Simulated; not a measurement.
# N4Al8C3, r2SCAN: a self-consistent calculation at fixed positions

Program: an electronic-structure code (development build), plane waves with its own PAW datasets. The cell is a known structure type with other elements put in, at an estimated volume, with no exact symmetry. It was generated, and needn't be a real material.

## Input

Lengths are in Å, energies in eV and positions fractional. Keys for the starting density, mixing and convergence are left out.

```yaml
crystal:
  lattice:
    - [3.28508505, -0.00029364, -0.00099533]
    - [-1.64279718, 2.84444675, 0.00038578]
    - [-0.00551838, -1.89693642, 18.77444577]
  atoms:
    - { symbol: "N", position: [0.110665, 0.156122, 0.306494] }
    - { symbol: "N", position: [0.858232, 0.827018, 0.69965] }
    - { symbol: Al, position: [0.210975, 0.378781, 0.454931] }
    - { symbol: Al, position: [0.858655, 0.727902, 0.53977] }
    - { symbol: "N", position: [0.751406, 0.433569, 0.155841] }
    - { symbol: "N", position: [0.233628, 0.528994, 0.829325] }
    - { symbol: Al, position: [0.756165, 0.516823, 0.331001] }
    - { symbol: Al, position: [0.277558, 0.382452, 0.67257] }
    - { symbol: C, position: [0.809254, 0.67641, 0.427391] }
    - { symbol: C, position: [0.169373, 0.409402, 0.568637] }
    - { symbol: Al, position: [0.716419, 0.378172, 0.064641] }
    - { symbol: Al, position: [0.312495, 0.613987, 0.941637] }
    - { symbol: Al, position: [0.041227, 0.164619, 0.186136] }
    - { symbol: Al, position: [0.027771, 0.912268, 0.808844] }
    - { symbol: C, position: [0.979225, 0.028528, 0.993185] }
kpoints:
  mp_grid: { grid: [6, 6, 1], shift: [0.0, 0.0, 0.0] }
magnetization:
  spin_polarized: false
scf:
  occupations: { method: fermi_dirac }
  lower_state_search: "off"
hamiltonian:
  pseudopotentials: { kind: paw }
  xc: r2scan
basis:
  ecutwfc: 500
```

## Result

- Free energy: -6624.2433 eV per cell, -441.6162 eV per atom (its zero depends on the PAW datasets)
- Energy extrapolated to zero smearing: -6624.2066 eV per cell
- Valence electrons: 56
- k-points at the start of the run: 20
- Spin: not polarised

Electrons near each atom are the smooth valence density's integral over a sphere (radii in Å: N 1.02, Al 1.40, C 1.06). The spheres may overlap, only waves up to 11 Å⁻¹ are summed, and the values aren't ionic charges.

| Atom | Electrons |
|---|---|
| N 1 | 4.97 |
| N 2 | 5.11 |
| Al 3 | 3.27 |
| Al 4 | 3.22 |
| N 5 | 5.20 |
| N 6 | 5.08 |
| Al 7 | 3.25 |
| Al 8 | 3.31 |
| C 9 | 4.24 |
| C 10 | 4.09 |
| Al 11 | 2.84 |
| Al 12 | 2.45 |
| Al 13 | 2.81 |
| Al 14 | 3.19 |
| C 15 | 3.83 |

Long-wave Fourier components of the smooth valence density, as its integral over the cell times exp(-iG·r), in electrons:

| h k l | d, Å | Re | Im |
|---|---|---|---|
| 0 0 1 | 18.774 | -2.23 | 0.27 |
| 0 0 2 | 9.387 | -1.71 | 0.31 |
| 0 0 3 | 6.258 | -0.16 | -1.94 |
| 0 0 4 | 4.694 | -0.48 | -0.45 |
| 0 0 5 | 3.755 | 1.29 | 2.60 |
| 0 0 6 | 3.129 | 8.89 | 2.06 |
| 1 -1 0 | 2.841 | 9.24 | 1.78 |
| 1 0 0 | 2.841 | 10.4 | 0.90 |
| 0 1 -1 | 2.841 | 7.26 | -1.21 |
| 1 -1 1 | 2.830 | -9.58 | 0.20 |
| 1 0 -1 | 2.830 | -4.89 | 0.28 |
| 0 1 0 | 2.830 | -4.87 | -0.28 |
| 1 -1 -1 | 2.789 | 2.43 | -0.21 |
| 0 1 -2 | 2.788 | 1.28 | -0.83 |

This state isn't known to be the ground state.
